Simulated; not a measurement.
# PbVO3, PBE0: a self-consistent calculation at fixed positions

Program: an electronic-structure code (development build), plane waves with its own PAW datasets. The cell is a known structure type with other elements put in, at an estimated volume. It was generated, and needn't be a real material.

## Input

Lengths are in Å, energies in eV and positions fractional. Keys for the starting density, mixing and convergence are left out.

```yaml
crystal:
  lattice:
    - [3.97683641, 0.0, 0.0]
    - [0.0, 3.97683641, 0.0]
    - [0.0, 0.0, 3.97683641]
  atoms:
    - { symbol: Pb, position: [0.0, 0.0, 0.0] }
    - { symbol: V, position: [0.5, 0.5, 0.5], spin: 2.0 }
    - { symbol: O, position: [0.0, 0.5, 0.5] }
    - { symbol: O, position: [0.5, 0.0, 0.5] }
    - { symbol: O, position: [0.5, 0.5, 0.0] }
kpoints:
  mp_grid: { grid: [5, 5, 5], shift: [0, 0, 0] }
magnetization:
  spin_polarized: true
scf:
  occupations: { method: gaussian, width: 0.1049 }
hamiltonian:
  pseudopotentials: { kind: paw }
  xc: pbe0
basis:
  ecutwfc: 420
```

## Result

- Free energy: -16521.7705 eV per cell, -3304.3541 eV per atom (its zero depends on the PAW datasets)
- Energy extrapolated to zero smearing: -16521.7705 eV per cell
- Valence electrons: 45
- k-points at the start of the run: 10
- Spin: collinear
- Total spin moment of the cell: about 1.0 μB

Electrons near each atom are the smooth valence density's integral over a sphere (radii in Å: Pb 1.40, V 1.40, O 0.95). The spheres may overlap, only waves up to 11 Å⁻¹ are summed, and the values aren't ionic charges. The spin moments are the program's own, from other spheres that don't overlap.

| Atom | Electrons | Spin moment, μB |
|---|---|---|
| Pb 1 | 11.71 | 0.00 |
| V 2 | 12.74 | 0.85 |
| O 3 | 5.69 | -0.01 |
| O 4 | 5.69 | -0.01 |
| O 5 | 5.69 | -0.01 |

Long-wave Fourier components of the smooth valence density, as its integral over the cell times exp(-iG·r), in electrons:

| h k l | d, Å | Re | Im |
|---|---|---|---|
| 0 0 1 | 3.977 | -5.35 | 0.00 |
| 0 1 0 | 3.977 | -5.35 | 0.00 |
| 1 0 0 | 3.977 | -5.35 | 0.00 |
| 0 1 1 | 2.812 | 10.4 | 0.00 |
| 0 1 -1 | 2.812 | 10.3 | 0.00 |
| 1 0 1 | 2.812 | 10.3 | 0.00 |
| 1 0 -1 | 2.812 | 10.4 | 0.00 |
| 1 1 0 | 2.812 | 10.4 | 0.00 |
| 1 -1 0 | 2.812 | 10.3 | 0.00 |
| 1 1 1 | 2.296 | 9.68 | 0.00 |
| 1 1 -1 | 2.296 | 9.68 | 0.00 |
| 1 -1 1 | 2.296 | 9.77 | 0.00 |
| 1 -1 -1 | 2.296 | 9.68 | 0.00 |
| 0 0 2 | 1.988 | 18.8 | 0.00 |

This state isn't known to be the ground state. A hybrid can settle in a wrong state on a partly filled d or f shell, so these values are doubtful.
